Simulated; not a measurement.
# Li2TiTeO6, LDA: a self-consistent calculation at fixed positions

Program: an electronic-structure code (development build), plane waves with its own PAW datasets. The cell is a known structure type with other elements put in, at an estimated volume. It was generated, and needn't be a real material.

## Input

Lengths are in Å, energies in eV and positions fractional. Keys for the starting density, mixing and convergence are left out.

```yaml
crystal:
  lattice:
    - [5.16216131, 0.0, 0.0]
    - [-2.58108015, 4.47056973, 0.0]
    - [-2.58108015, 1.49018991, 4.60689003]
  atoms:
    - { symbol: Li, position: [0.29, 0.71, 0.87] }
    - { symbol: Li, position: [0.76, 0.24, 0.28] }
    - { symbol: Ti, position: [0.993, 0.007, 0.979] }
    - { symbol: Te, position: [0.5, 0.5, 0.5] }
    - { symbol: O, position: [0.126, 0.278, 0.231] }
    - { symbol: O, position: [0.722, 0.617, 0.231] }
    - { symbol: O, position: [0.383, 0.874, 0.231] }
    - { symbol: O, position: [0.228, 0.386, 0.728] }
    - { symbol: O, position: [0.614, 0.114, 0.728] }
    - { symbol: O, position: [0.886, 0.772, 0.728] }
kpoints:
  mp_grid: { grid: [4, 4, 4], shift: [0.0, 0.0, 0.5] }
magnetization:
  spin_polarized: false
scf:
  occupations: { method: cold, width: 0.0248 }
  lower_state_search: "off"
hamiltonian:
  pseudopotentials: { kind: paw }
  xc: lda
basis:
  ecutwfc: 420
```

## Result

- Free energy: -13017.1146 eV per cell, -1301.7115 eV per atom (its zero depends on the PAW datasets)
- Energy extrapolated to zero smearing: -13017.1146 eV per cell
- Valence electrons: 70
- k-points at the start of the run: 12
- Spin: not polarised

Electrons near each atom are the smooth valence density's integral over a sphere (radii in Å: Li 1.40, Ti 1.40, Te 1.40, O 0.95). The spheres may overlap, only waves up to 11 Å⁻¹ are summed, and the values aren't ionic charges.

| Atom | Electrons |
|---|---|
| Li 1 | 3.47 |
| Li 2 | 3.50 |
| Ti 3 | 11.48 |
| Te 4 | 14.79 |
| O 5 | 5.68 |
| O 6 | 5.68 |
| O 7 | 5.68 |
| O 8 | 5.67 |
| O 9 | 5.67 |
| O 10 | 5.67 |

Long-wave Fourier components of the smooth valence density, as the integral over the cell of the density times exp(-iG·r), in electrons:

| h k l | d, Å | Re | Im |
|---|---|---|---|
| 0 0 1 | 4.607 | -2.07 | 0.49 |
| 0 1 0 | 4.254 | -3.48 | -0.02 |
| 1 0 0 | 4.254 | -3.48 | 0.02 |
| 1 -1 -1 | 4.254 | -3.48 | -0.02 |
| 0 1 1 | 3.754 | 18.3 | 4.22 |
| 1 0 -1 | 3.754 | 18.3 | -4.22 |
| 1 -1 0 | 3.754 | 18.3 | 4.22 |
| 0 1 -1 | 2.734 | 14.3 | -0.28 |
| 1 0 1 | 2.734 | 14.3 | 0.28 |
| 1 -1 -2 | 2.734 | 14.3 | -0.28 |
| 2 -1 -1 | 2.581 | 6.39 | -0.29 |
| 1 1 0 | 2.581 | 6.39 | 0.29 |
| 1 -2 -1 | 2.581 | 6.39 | 0.29 |
| 1 0 -2 | 2.351 | -2.45 | -2.14 |

This state isn't known to be the ground state.
